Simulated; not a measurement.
# B6Cr2Hg, r2SCAN: a self-consistent calculation at fixed positions

Program: an electronic-structure code (development build), plane waves with its own PAW datasets. The cell is a known structure type with other elements put in, at an estimated volume. It was generated, and needn't be a real material.

## Input

Lengths are in Å, energies in eV and positions fractional. Keys for the starting density, mixing and convergence are left out.

```yaml
crystal:
  lattice:
    - [-1.567686, 3.271886, 4.152034]
    - [3.135371, 0.0, 0.0]
    - [1.567686, 3.271886, -4.152034]
  atoms:
    - { symbol: B, position: [0.5396, 0.3031, 0.9334] }
    - { symbol: B, position: [0.0666, 0.3031, 0.4604] }
    - { symbol: B, position: [0.4604, 0.6969, 0.0666] }
    - { symbol: B, position: [0.9334, 0.6969, 0.5396] }
    - { symbol: Cr, position: [0.3459, 0.8459, 0.6541] }
    - { symbol: Cr, position: [0.6541, 0.1541, 0.3459] }
    - { symbol: Hg, position: [0.0, 0.0, 0.0] }
    - { symbol: B, position: [0.6423, 0.5, 0.6423] }
    - { symbol: B, position: [0.3577, 0.5, 0.3577] }
kpoints:
  mp_grid: { grid: [4, 6, 4], shift: [0.5, 0.5, 0.5] }
magnetization:
  spin_polarized: false
scf:
  occupations: { method: fermi_dirac }
  lower_state_search: "off"
hamiltonian:
  pseudopotentials: { kind: paw }
  xc: r2scan
basis:
  ecutwfc: 500
```

## Result

- Free energy: -21530.8468 eV per cell, -2392.3163 eV per atom (its zero depends on the PAW datasets)
- Energy extrapolated to zero smearing: -21530.7701 eV per cell
- Valence electrons: 66
- k-points at the start of the run: 30
- Spin: not polarised

Electrons near each atom are the smooth valence density's integral over a sphere (radii in Å: B 1.15, Cr 1.40, Hg 1.40). The spheres may overlap, only waves up to 11 Å⁻¹ are summed, and the values aren't ionic charges.

| Atom | Electrons |
|---|---|
| B 1 | 3.26 |
| B 2 | 3.26 |
| B 3 | 3.26 |
| B 4 | 3.26 |
| Cr 5 | 14.24 |
| Cr 6 | 14.24 |
| Hg 7 | 18.55 |
| B 8 | 3.34 |
| B 9 | 3.34 |

Long-wave Fourier components of the smooth valence density, as its integral over the cell times exp(-iG·r), in electrons:

| h k l | d, Å | Re | Im |
|---|---|---|---|
| 1 0 -1 | 4.152 | 5.12 | 0.00 |
| 1 0 1 | 3.272 | 26.4 | 0.00 |
| 0 1 0 | 2.933 | 18.3 | 0.00 |
| 1 -1 -1 | 2.933 | 18.3 | 0.00 |
| 0 1 1 | 2.828 | -4.16 | 0.00 |
| 1 -1 0 | 2.828 | -4.16 | 0.00 |
| 0 0 2 | 2.570 | 7.73 | 0.00 |
| 2 0 0 | 2.570 | 7.73 | 0.00 |
| 1 0 -2 | 2.549 | 25.8 | 0.00 |
| 2 0 -1 | 2.549 | 25.8 | 0.00 |
| 0 1 -1 | 2.337 | 16.1 | 0.00 |
| 1 1 0 | 2.337 | 16.1 | 0.00 |
| 1 -1 -2 | 2.337 | 16.1 | 0.00 |
| 2 -1 -1 | 2.337 | 16.1 | 0.00 |

This state isn't known to be the ground state.
